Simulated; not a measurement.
# BrH3Ca2, r2SCAN: a self-consistent calculation at fixed positions

Program: an electronic-structure code (development build), plane waves with its own PAW datasets. The cell is a known structure type with other elements put in, at an estimated volume. It was generated, and needn't be a real material.

## Input

Lengths are in Å, energies in eV and positions fractional. Keys for the starting density, mixing and convergence are left out.

```yaml
crystal:
  lattice:
    - [2.065351, 3.577293, 0.0]
    - [-2.065351, 3.577293, 0.0]
    - [0.0, 0.0, 7.004704]
  atoms:
    - { symbol: Br, position: [0.0, 0.0, 0.5] }
    - { symbol: H, position: [0.3333, 0.3334, 0.1455] }
    - { symbol: H, position: [0.6667, 0.6666, 0.8545] }
    - { symbol: H, position: [0.0, 0.0, 0.0] }
    - { symbol: Ca, position: [0.3333, 0.3334, 0.80057] }
    - { symbol: Ca, position: [0.6667, 0.6666, 0.19943] }
kpoints:
  mp_grid: { grid: [5, 5, 3], shift: [0.0, 0.0, 0.5] }
magnetization:
  spin_polarized: false
scf:
  occupations: { method: fermi_dirac }
  lower_state_search: "off"
hamiltonian:
  pseudopotentials: { kind: paw }
  xc: r2scan
basis:
  ecutwfc: 500
```

## Result

- Free energy: -6490.1998 eV per cell, -1081.7000 eV per atom (its zero depends on the PAW datasets)
- Energy extrapolated to zero smearing: -6490.1998 eV per cell
- Valence electrons: 30
- k-points at the start of the run: 24
- Spin: not polarised

Electrons near each atom are the smooth valence density's integral over a sphere (radii in Å: Br 1.40, H 0.66, Ca 1.40). The spheres may overlap, only waves up to 11 Å⁻¹ are summed, and the values aren't ionic charges.

| Atom | Electrons |
|---|---|
| Br 1 | 6.14 |
| H 2 | 0.65 |
| H 3 | 0.65 |
| H 4 | 0.60 |
| Ca 5 | 8.31 |
| Ca 6 | 8.31 |

Long-wave Fourier components of the smooth valence density, as its integral over the cell times exp(-iG·r), in electrons:

| h k l | d, Å | Re | Im |
|---|---|---|---|
| 0 0 1 | 7.005 | 1.74 | 0.00 |
| 1 1 0 | 3.577 | -2.54 | 0.00 |
| 1 0 0 | 3.577 | -2.54 | 0.00 |
| 0 1 0 | 3.577 | -2.55 | 0.00 |
| 0 0 2 | 3.502 | -5.95 | 0.00 |
| 1 1 1 | 3.186 | -13.1 | 0.00 |
| 1 1 -1 | 3.186 | 3.69 | 0.00 |
| 1 0 1 | 3.186 | 3.69 | 0.00 |
| 1 0 -1 | 3.186 | -13.1 | 0.00 |
| 0 1 1 | 3.186 | 3.68 | 0.00 |
| 0 1 -1 | 3.186 | -13.1 | 0.00 |
| 1 0 2 | 2.503 | 10.3 | 0.00 |
| 1 0 -2 | 2.503 | 2.82 | 0.00 |
| 1 1 2 | 2.503 | 2.82 | 0.00 |

This state isn't known to be the ground state.
